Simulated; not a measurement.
# In3Nd, a composed functional: a self-consistent calculation at fixed positions

Program: an electronic-structure code (development build), plane waves with its own PAW datasets. The cell is a known structure type with other elements put in, then strained and with its atoms displaced. It was generated, and needn't be a real material.

## Input

Lengths are in Å, energies in eV and positions fractional. Keys for the starting density, mixing and convergence are left out.

```yaml
crystal:
  lattice:
    - [4.708199, 0.024416, 0.008008]
    - [0.024416, 4.704678, -0.017716]
    - [0.008008, -0.017716, 4.699978]
  atoms:
    - { symbol: In, position: [0.989077, 0.486114, 0.508044] }
    - { symbol: In, position: [0.5138, 0.985652, 0.518745] }
    - { symbol: In, position: [0.489302, 0.518075, 0.984161] }
    - { symbol: Nd, position: [0.983158, 0.020251, 0.991842] }
kpoints:
  mp_grid: { grid: [4, 4, 4], shift: [0.5, 0.0, 0.0] }
magnetization:
  spin_polarized: false
scf:
  occupations: { method: fermi_dirac }
  lower_state_search: standard
hamiltonian:
  pseudopotentials: { kind: paw }
  xc: { exchange: r2scan, correlation: pbe }
basis:
  ecutwfc: 500
```

## Result

- Free energy: -24177.8824 eV per cell, -6044.4706 eV per atom (its zero depends on the PAW datasets)
- Energy extrapolated to zero smearing: -24177.7029 eV per cell
- Valence electrons: 53
- k-points at the start of the run: 32
- Spin: not polarised

Electrons near each atom are the smooth valence density's integral over a sphere (radii in Å: In 1.40, Nd 1.40). The spheres may overlap, only waves up to 11 Å⁻¹ are summed, and the values aren't ionic charges.

| Atom | Electrons |
|---|---|
| In 1 | 11.44 |
| In 2 | 11.44 |
| In 3 | 11.44 |
| Nd 4 | 11.55 |

Long-wave Fourier components of the smooth valence density, as the integral over the cell of the density times exp(-iG·r), in electrons:

| h k l | d, Å | Re | Im |
|---|---|---|---|
| 1 0 0 | 4.708 | -0.25 | 1.95 |
| 0 1 0 | 4.704 | -0.26 | -0.10 |
| 0 0 1 | 4.700 | -0.22 | 3.22 |
| 1 1 0 | 3.345 | -0.85 | -1.86 |
| 0 1 -1 | 3.337 | -0.79 | -0.15 |
| 1 0 1 | 3.332 | -1.11 | -2.03 |
| 1 0 -1 | 3.320 | -0.92 | -0.07 |
| 0 1 1 | 3.312 | -0.99 | 0.11 |
| 1 -1 0 | 3.311 | -1.18 | 4.77 |
| 1 1 -1 | 2.729 | 26.1 | 0.83 |
| 1 1 1 | 2.722 | 26.2 | 0.48 |
| 1 -1 1 | 2.716 | 25.4 | 1.00 |
| 1 -1 -1 | 2.697 | 25.9 | 1.37 |
| 2 0 0 | 2.354 | 21.8 | 1.53 |

This state isn't known to be the ground state. Spin polarisation was switched off, and a magnetic state may lie much lower.
